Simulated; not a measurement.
# La2O2Se, r2SCAN: a self-consistent calculation at fixed positions

Program: an electronic-structure code (development build), plane waves with its own PAW datasets. The cell is strained, with displaced atoms. It was generated, and needn't be a real material.

## Input

Lengths are in Å, energies in eV and positions fractional. Keys for the starting density, mixing and convergence are left out.

```yaml
crystal:
  lattice:
    - [2.038386, 3.493047, -0.013267]
    - [-2.131249, 3.546662, -0.05831]
    - [0.078841, -0.072333, 7.021377]
  atoms:
    - { symbol: La, position: [0.335007, 0.317948, 0.29718] }
    - { symbol: La, position: [0.669747, 0.675637, 0.705123] }
    - { symbol: O, position: [0.335795, 0.3318, 0.614339] }
    - { symbol: O, position: [0.663851, 0.656747, 0.385002] }
    - { symbol: Se, position: [0.995608, 0.998084, 0.996545] }
kpoints:
  mp_grid: { grid: [5, 5, 3], shift: [0.5, 0.0, 0.0] }
magnetization:
  spin_polarized: false
scf:
  occupations: { method: fermi_dirac, width: 0.038 }
  lower_state_search: "off"
hamiltonian:
  pseudopotentials: { kind: paw }
  xc: r2scan
basis:
  ecutwfc: 500
```

## Result

- Free energy: -19156.2239 eV per cell, -3831.2448 eV per atom (its zero depends on the PAW datasets)
- Energy extrapolated to zero smearing: -19156.2239 eV per cell
- Valence electrons: 50
- k-points at the start of the run: 38
- Spin: not polarised

Electrons near each atom are the smooth valence density's integral over a sphere (radii in Å: La 1.40, O 0.95, Se 1.40). The spheres may overlap, only waves up to 11 Å⁻¹ are summed, and the values aren't ionic charges.

| Atom | Electrons |
|---|---|
| La 1 | 8.27 |
| La 2 | 8.27 |
| O 3 | 5.74 |
| O 4 | 5.74 |
| Se 5 | 15.19 |

Long-wave Fourier components of the smooth valence density, as the integral over the cell of the density times exp(-iG·r), in electrons:

| h k l | d, Å | Re | Im |
|---|---|---|---|
| 0 0 1 | 7.019 | 1.23 | 0.34 |
| 0 1 0 | 3.627 | 2.28 | -0.14 |
| 1 0 0 | 3.546 | 1.72 | 0.41 |
| 1 1 0 | 3.518 | 1.52 | 0.27 |
| 0 0 2 | 3.510 | 4.87 | 0.65 |
| 0 1 -1 | 3.261 | 19.1 | 0.08 |
| 0 1 1 | 3.185 | 14.0 | 0.65 |
| 1 0 1 | 3.176 | 14.4 | 0.73 |
| 1 1 -1 | 3.171 | 14.8 | 0.45 |
| 1 0 -1 | 3.155 | 18.2 | 0.00 |
| 1 1 1 | 3.120 | 17.2 | 0.59 |
| 0 1 -2 | 2.560 | 15.2 | -0.13 |
| 1 1 -2 | 2.510 | 7.35 | -0.18 |
| 1 0 2 | 2.505 | 7.25 | 0.49 |

This state isn't known to be the ground state.
